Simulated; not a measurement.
# Zr2Cr4, a composed functional: a self-consistent calculation at fixed positions

Program: an electronic-structure code (development build), plane waves with its own PAW datasets. The cell is a known structure type with other elements put in, at an estimated volume. It was generated, and needn't be a real material.

## Input

Lengths are in Å, energies in eV and positions fractional. Keys for the starting density, mixing and convergence are left out.

```yaml
crystal:
  lattice:
    - [0.0, 3.63594056, 3.63594056]
    - [3.63594056, 0.0, 3.63594056]
    - [3.63594056, 3.63594056, 0.0]
  atoms:
    - { symbol: Zr, position: [0.0, 0.0, 0.0] }
    - { symbol: Zr, position: [0.25, 0.25, 0.25] }
    - { symbol: Cr, position: [0.625, 0.625, 0.625] }
    - { symbol: Cr, position: [0.125, 0.625, 0.625] }
    - { symbol: Cr, position: [0.625, 0.625, 0.125] }
    - { symbol: Cr, position: [0.625, 0.125, 0.625] }
kpoints:
  mp_grid: { grid: [4, 4, 4], shift: [0.0, 0.0, 0.0] }
magnetization:
  spin_polarized: false
scf:
  occupations: { method: gaussian, width: 0.1927 }
  lower_state_search: "off"
hamiltonian:
  pseudopotentials: { kind: paw }
  xc: { exchange: rpbe, correlation: pbe }
basis:
  ecutwfc: 420
```

## Result

- Free energy: -21910.5704 eV per cell, -3651.7617 eV per atom (its zero depends on the PAW datasets)
- Energy extrapolated to zero smearing: -21910.5507 eV per cell
- Valence electrons: 80
- k-points at the start of the run: 8
- Spin: not polarised

Electrons near each atom are the smooth valence density's integral over a sphere (radii in Å: Zr 1.40, Cr 1.40). The spheres may overlap, only waves up to 11 Å⁻¹ are summed, and the values aren't ionic charges.

| Atom | Electrons |
|---|---|
| Zr 1 | 10.06 |
| Zr 2 | 10.06 |
| Cr 3 | 13.57 |
| Cr 4 | 13.57 |
| Cr 5 | 13.57 |
| Cr 6 | 13.57 |

Long-wave Fourier components of the smooth valence density, as its integral over the cell times exp(-iG·r), in electrons:

| h k l | d, Å | Re | Im |
|---|---|---|---|
| 0 0 1 | 4.198 | -7.77 | 7.77 |
| 0 1 0 | 4.198 | -7.77 | 7.77 |
| 1 0 0 | 4.198 | -7.77 | 7.77 |
| 1 1 1 | 4.198 | -7.77 | -7.77 |
| 0 1 -1 | 2.571 | 9.61 | 0.00 |
| 1 0 -1 | 2.571 | 9.61 | 0.00 |
| 1 1 2 | 2.571 | 9.61 | 0.00 |
| 1 2 1 | 2.571 | 9.61 | 0.00 |
| 1 -1 0 | 2.571 | 9.61 | 0.00 |
| 2 1 1 | 2.571 | 9.61 | 0.00 |
| 0 1 2 | 2.193 | 13.9 | 13.9 |
| 0 2 1 | 2.193 | 13.9 | 13.9 |
| 1 0 2 | 2.193 | 13.9 | 13.9 |
| 1 1 -1 | 2.193 | 13.9 | -13.9 |

This state isn't known to be the ground state.
